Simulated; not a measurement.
# Cl10Er2, a composed functional: a self-consistent calculation at fixed positions

Program: an electronic-structure code (development build), plane waves with its own PAW datasets. The cell is a known structure type with other elements put in, at an estimated volume. It was generated, and needn't be a real material.

## Input

Lengths are in Å, energies in eV and positions fractional. Keys for the starting density, mixing and convergence are left out.

```yaml
crystal:
  lattice:
    - [4.030175, 5.739334, 0.0]
    - [4.030175, -5.739334, 0.0]
    - [2.245217, 0.0, -8.151209]
  atoms:
    - { symbol: Cl, position: [0.2885, 0.7115, 0.75] }
    - { symbol: Cl, position: [0.7115, 0.2885, 0.25] }
    - { symbol: Cl, position: [0.3818, 0.2544, 0.6635] }
    - { symbol: Cl, position: [0.7456, 0.6182, 0.8365] }
    - { symbol: Cl, position: [0.6182, 0.7456, 0.3365] }
    - { symbol: Cl, position: [0.2544, 0.3818, 0.1635] }
    - { symbol: Cl, position: [0.1234, 0.8654, 0.4376] }
    - { symbol: Cl, position: [0.1346, 0.8766, 0.0624] }
    - { symbol: Cl, position: [0.8766, 0.1346, 0.5624] }
    - { symbol: Cl, position: [0.8654, 0.1234, 0.9376] }
    - { symbol: Er, position: [0.0717, 0.9283, 0.75] }
    - { symbol: Er, position: [0.9283, 0.0717, 0.25] }
kpoints:
  mp_grid: { grid: [3, 3, 3], shift: [0.0, 0.0, 0.5] }
magnetization:
  spin_polarized: false
scf:
  occupations: { method: cold, width: 0.2117 }
  lower_state_search: "off"
hamiltonian:
  pseudopotentials: { kind: paw }
  xc: { exchange: { rpw86: 0.77, b88: 0.23 }, correlation: pbe }
total_charge: -1
basis:
  ecutwfc: 420
```

## Result

- Free energy: -35224.7672 eV per cell, -2935.3973 eV per atom (its zero depends on the PAW datasets)
- Energy extrapolated to zero smearing: -35224.7330 eV per cell
- Valence electrons: 115
- k-points at the start of the run: 10
- Spin: not polarised

Electrons near each atom are the smooth valence density's integral over a sphere (radii in Å: Cl 1.28, Er 1.40). The spheres may overlap, only waves up to 11 Å⁻¹ are summed, and the values aren't ionic charges.

| Atom | Electrons |
|---|---|
| Cl 1 | 6.12 |
| Cl 2 | 6.12 |
| Cl 3 | 6.14 |
| Cl 4 | 6.14 |
| Cl 5 | 6.14 |
| Cl 6 | 6.14 |
| Cl 7 | 6.16 |
| Cl 8 | 6.16 |
| Cl 9 | 6.16 |
| Cl 10 | 6.16 |
| Er 11 | 20.04 |
| Er 12 | 20.04 |

Long-wave Fourier components of the smooth valence density, as its integral over the cell times exp(-iG·r), in electrons:

| h k l | d, Å | Re | Im |
|---|---|---|---|
| 0 1 0 | 6.435 | 39.5 | 0.00 |
| 1 0 0 | 6.435 | 39.5 | 0.00 |
| 1 -1 0 | 5.739 | 28.2 | 0.00 |
| 0 1 1 | 5.697 | -21.8 | 0.00 |
| 1 0 1 | 5.697 | 21.8 | 0.00 |
| 1 -1 1 | 4.693 | 28.0 | 0.00 |
| 1 -1 -1 | 4.693 | -28.0 | 0.00 |
| 0 1 -1 | 4.584 | 13.5 | 0.00 |
| 1 0 -1 | 4.584 | -13.5 | 0.00 |
| 0 0 2 | 4.076 | -38.7 | 0.00 |
| 1 1 0 | 3.885 | 48.4 | 0.00 |
| 0 1 2 | 3.847 | -29.2 | 0.00 |
| 1 0 2 | 3.847 | -29.2 | 0.00 |
| 1 -2 0 | 3.433 | -2.65 | 0.00 |

This state isn't known to be the ground state.
